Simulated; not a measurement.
# Pd6Sb2, PBEsol: a self-consistent calculation at fixed positions

Program: an electronic-structure code (development build), plane waves with its own PAW datasets. The cell is a known structure type with other elements put in, at an estimated volume. It was generated, and needn't be a real material.

## Input

Lengths are in Å, energies in eV and positions fractional. Keys for the starting density, mixing and convergence are left out.

```yaml
crystal:
  lattice:
    - [5.66684292, 0.0, 0.0]
    - [0.0, 4.58643199, 0.0]
    - [0.0, 0.0, 4.99424434]
  atoms:
    - { symbol: Pd, position: [0.0, 0.5, 0.67], spin: 1, spin_axis: [0.05096, 0.98535, 0.16277] }
    - { symbol: Pd, position: [0.5, 0.0, 0.33], spin: 1, spin_axis: [0.00289, -0.83774, -0.54606] }
    - { symbol: Sb, position: [0.0, 0.0, 0.33] }
    - { symbol: Sb, position: [0.5, 0.5, 0.67] }
    - { symbol: Pd, position: [0.25, 0.0, 0.833], spin: 1, spin_axis: [-0.77365, 0.56138, -0.29381] }
    - { symbol: Pd, position: [0.75, 0.0, 0.833], spin: 1, spin_axis: [0.99736, 0.02841, -0.0669] }
    - { symbol: Pd, position: [0.75, 0.5, 0.167], spin: 1, spin_axis: [-0.53243, -0.55032, 0.64317] }
    - { symbol: Pd, position: [0.25, 0.5, 0.167], spin: 1, spin_axis: [0.48347, -0.87292, -0.06537] }
kpoints:
  mp_grid: { grid: [3, 4, 4], shift: [0.0, 0.0, 0.0] }
magnetization:
  noncollinear: true
  spin_orbit: false
scf:
  occupations: { method: fermi_dirac, width: 0.0306 }
hamiltonian:
  pseudopotentials: { kind: paw }
  xc: pbesol
basis:
  ecutwfc: 420
```

## Result

- Free energy: -54259.2401 eV per cell, -6782.4050 eV per atom (its zero depends on the PAW datasets)
- Energy extrapolated to zero smearing: -54259.2327 eV per cell
- Valence electrons: 138
- k-points at the start of the run: 36
- Spin: spinor wavefunctions, with every site's spin moment under 0.01 μB

Electrons near each atom are the smooth valence density's integral over a sphere (radii in Å: Pd 1.40, Sb 1.40). The spheres may overlap, only waves up to 11 Å⁻¹ are summed, and the values aren't ionic charges.

| Atom | Electrons |
|---|---|
| Pd 1 | 17.37 |
| Pd 2 | 17.37 |
| Sb 3 | 13.15 |
| Sb 4 | 13.15 |
| Pd 5 | 17.37 |
| Pd 6 | 17.37 |
| Pd 7 | 17.37 |
| Pd 8 | 17.37 |

Long-wave Fourier components of the smooth valence density, as the integral over the cell of the density times exp(-iG·r), in electrons:

| h k l | d, Å | Re | Im |
|---|---|---|---|
| 0 0 1 | 4.994 | 4.17 | 0.00 |
| 1 0 1 | 3.747 | 0.00 | 5.52 |
| 1 0 -1 | 3.747 | 0.00 | -5.52 |
| 1 1 0 | 3.565 | -6.22 | 0.00 |
| 1 -1 0 | 3.565 | -6.22 | 0.00 |
| 0 1 1 | 3.378 | 0.00 | 4.84 |
| 0 1 -1 | 3.378 | 0.00 | -4.84 |
| 1 1 1 | 2.902 | 2.67 | 0.00 |
| 1 1 -1 | 2.902 | 2.67 | 0.00 |
| 1 -1 1 | 2.902 | 2.67 | 0.00 |
| 1 -1 -1 | 2.902 | 2.67 | 0.00 |
| 2 0 0 | 2.833 | -5.36 | 0.00 |
| 0 0 2 | 2.497 | -38.3 | 0.00 |
| 2 0 1 | 2.464 | -35.7 | 0.00 |

This state isn't known to be the ground state.
